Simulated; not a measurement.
# Sr4S4Hf2Si2Se2, a composed functional: a self-consistent calculation at fixed positions

Program: an electronic-structure code (development build), plane waves with its own PAW datasets. The cell is a stack of two films. It was generated, and needn't be a real material.

## Input

Lengths are in Å, energies in eV and positions fractional. Keys for the starting density, mixing and convergence are left out.

```yaml
crystal:
  lattice:
    - [3.927895, -0.036616, -0.011556]
    - [-1.081361, 3.663233, 0.038745]
    - [-0.067283, 0.223628, 23.034089]
  atoms:
    - { symbol: Sr, position: [0.036082, 0.00134, 0.120398] }
    - { symbol: Sr, position: [0.747932, 0.349615, 0.275322] }
    - { symbol: Sr, position: [0.371238, 0.676141, 0.439245] }
    - { symbol: Sr, position: [0.028785, 0.013628, 0.593831] }
    - { symbol: S, position: [0.70675, 0.349166, 0.038676] }
    - { symbol: S, position: [0.382985, 0.667999, 0.197867] }
    - { symbol: S, position: [0.04008, 0.007626, 0.359177] }
    - { symbol: S, position: [0.720925, 0.337348, 0.514538] }
    - { symbol: Hf, position: [0.164722, 0.703698, 0.902443] }
    - { symbol: Hf, position: [0.658563, 0.189013, 0.724843] }
    - { symbol: Si, position: [0.15871, 0.202976, 0.811674] }
    - { symbol: Si, position: [0.645336, 0.6841, 0.816905] }
    - { symbol: Se, position: [0.171338, 0.703488, 0.68047] }
    - { symbol: Se, position: [0.640672, 0.188912, 0.943382] }
kpoints:
  mp_grid: { grid: [5, 5, 1], shift: [0.0, 0.0, 0.5] }
magnetization:
  spin_polarized: false
scf:
  occupations: { method: cold, width: 0.0107 }
  lower_state_search: "off"
hamiltonian:
  pseudopotentials: { kind: paw }
  xc: { exchange: pbe, correlation: pbe }
basis:
  ecutwfc: 420
```

## Result

- Free energy: -61451.8030 eV per cell, -4389.4145 eV per atom (its zero depends on the PAW datasets)
- Energy extrapolated to zero smearing: -61451.8028 eV per cell
- Valence electrons: 156
- k-points at the start of the run: 13
- Spin: not polarised

Electrons near each atom are the smooth valence density's integral over a sphere (radii in Å: Sr 1.40, S 1.32, Hf 1.40, Si 1.40, Se 1.40). The spheres may overlap, only waves up to 11 Å⁻¹ are summed, and the values aren't ionic charges.

| Atom | Electrons |
|---|---|
| Sr 1 | 8.09 |
| Sr 2 | 8.09 |
| Sr 3 | 8.10 |
| Sr 4 | 8.29 |
| S 5 | 5.35 |
| S 6 | 5.41 |
| S 7 | 5.39 |
| S 8 | 5.42 |
| Hf 9 | 24.09 |
| Hf 10 | 24.09 |
| Si 11 | 3.60 |
| Si 12 | 3.60 |
| Se 13 | 15.42 |
| Se 14 | 15.30 |

Long-wave Fourier components of the smooth valence density, as its integral over the cell times exp(-iG·r), in electrons:

| h k l | d, Å | Re | Im |
|---|---|---|---|
| 0 0 1 | 23.030 | 14.6 | 41.7 |
| 0 0 2 | 11.515 | -11.7 | 9.29 |
| 0 0 3 | 7.677 | 15.7 | 8.58 |
| 0 0 4 | 5.758 | -2.39 | 44.0 |
| 0 0 5 | 4.606 | -44.1 | 16.4 |
| 0 0 6 | 3.838 | -28.3 | -14.8 |
| 1 0 0 | 3.757 | 3.84 | 1.09 |
| 1 0 -1 | 3.708 | -1.72 | 0.89 |
| 1 0 1 | 3.708 | 0.96 | -1.90 |
| 0 1 0 | 3.652 | 5.99 | -2.04 |
| 0 1 1 | 3.618 | -0.17 | 5.33 |
| 0 1 -1 | 3.597 | -1.17 | -4.48 |
| 1 0 -2 | 3.572 | -3.29 | -2.46 |
| 1 0 2 | 3.571 | 10.3 | -12.0 |

This state isn't known to be the ground state.
